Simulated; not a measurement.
# Bi2Mg2Ba, PBE: a self-consistent calculation at fixed positions

Program: an electronic-structure code (development build), plane waves with its own PAW datasets. The cell is strained, with displaced atoms. It was generated, and needn't be a real material.

## Input

Lengths are in Å, energies in eV and positions fractional. Keys for the starting density, mixing and convergence are left out.

```yaml
crystal:
  lattice:
    - [2.286777, 4.050388, 0.010892]
    - [-2.554964, 4.205226, -0.033792]
    - [0.075576, -0.022362, 7.928845]
  atoms:
    - { symbol: Bi, position: [0.33188, 0.322432, 0.263316] }
    - { symbol: Bi, position: [0.661578, 0.672274, 0.740465] }
    - { symbol: Mg, position: [0.335194, 0.326224, 0.633656] }
    - { symbol: Mg, position: [0.663083, 0.66938, 0.371517] }
    - { symbol: Ba, position: [0.98906, 0.003819, 0.996683] }
kpoints:
  mp_grid: { grid: [5, 4, 3], shift: [0.5, 0.5, 0.5] }
magnetization:
  spin_polarized: false
scf:
  occupations: { method: fermi_dirac }
  lower_state_search: "off"
hamiltonian:
  pseudopotentials: { kind: paw }
  xc: pbe
basis:
  ecutwfc: 420
```

## Result

- Free energy: -34593.1784 eV per cell, -6918.6357 eV per atom (its zero depends on the PAW datasets)
- Energy extrapolated to zero smearing: -34593.1781 eV per cell
- Valence electrons: 60
- k-points at the start of the run: 30
- Spin: not polarised

Electrons near each atom are the smooth valence density's integral over a sphere (radii in Å: Bi 1.40, Mg 1.40, Ba 1.40). The spheres may overlap, only waves up to 11 Å⁻¹ are summed, and the values aren't ionic charges.

| Atom | Electrons |
|---|---|
| Bi 1 | 13.06 |
| Bi 2 | 13.08 |
| Mg 3 | 8.90 |
| Mg 4 | 8.89 |
| Ba 5 | 7.39 |

Long-wave Fourier components of the smooth valence density, as the integral over the cell of the density times exp(-iG·r), in electrons:

| h k l | d, Å | Re | Im |
|---|---|---|---|
| 0 0 1 | 7.928 | -6.30 | 0.39 |
| 0 1 0 | 4.292 | -11.9 | -0.41 |
| 1 1 0 | 4.121 | -14.1 | -0.34 |
| 1 0 0 | 4.057 | -13.5 | 0.10 |
| 0 0 2 | 3.964 | -16.3 | 0.74 |
| 0 1 -1 | 3.804 | 18.2 | 0.16 |
| 0 1 1 | 3.745 | 2.93 | -0.13 |
| 1 1 -1 | 3.664 | 4.15 | -0.12 |
| 1 1 1 | 3.650 | 17.2 | 0.71 |
| 1 0 1 | 3.631 | 3.82 | 0.12 |
| 1 0 -1 | 3.592 | 17.2 | 0.68 |
| 0 1 -2 | 2.940 | 21.1 | 0.57 |
| 0 1 2 | 2.885 | 0.20 | 0.21 |
| 1 1 -2 | 2.864 | 1.54 | 0.02 |

This state isn't known to be the ground state.
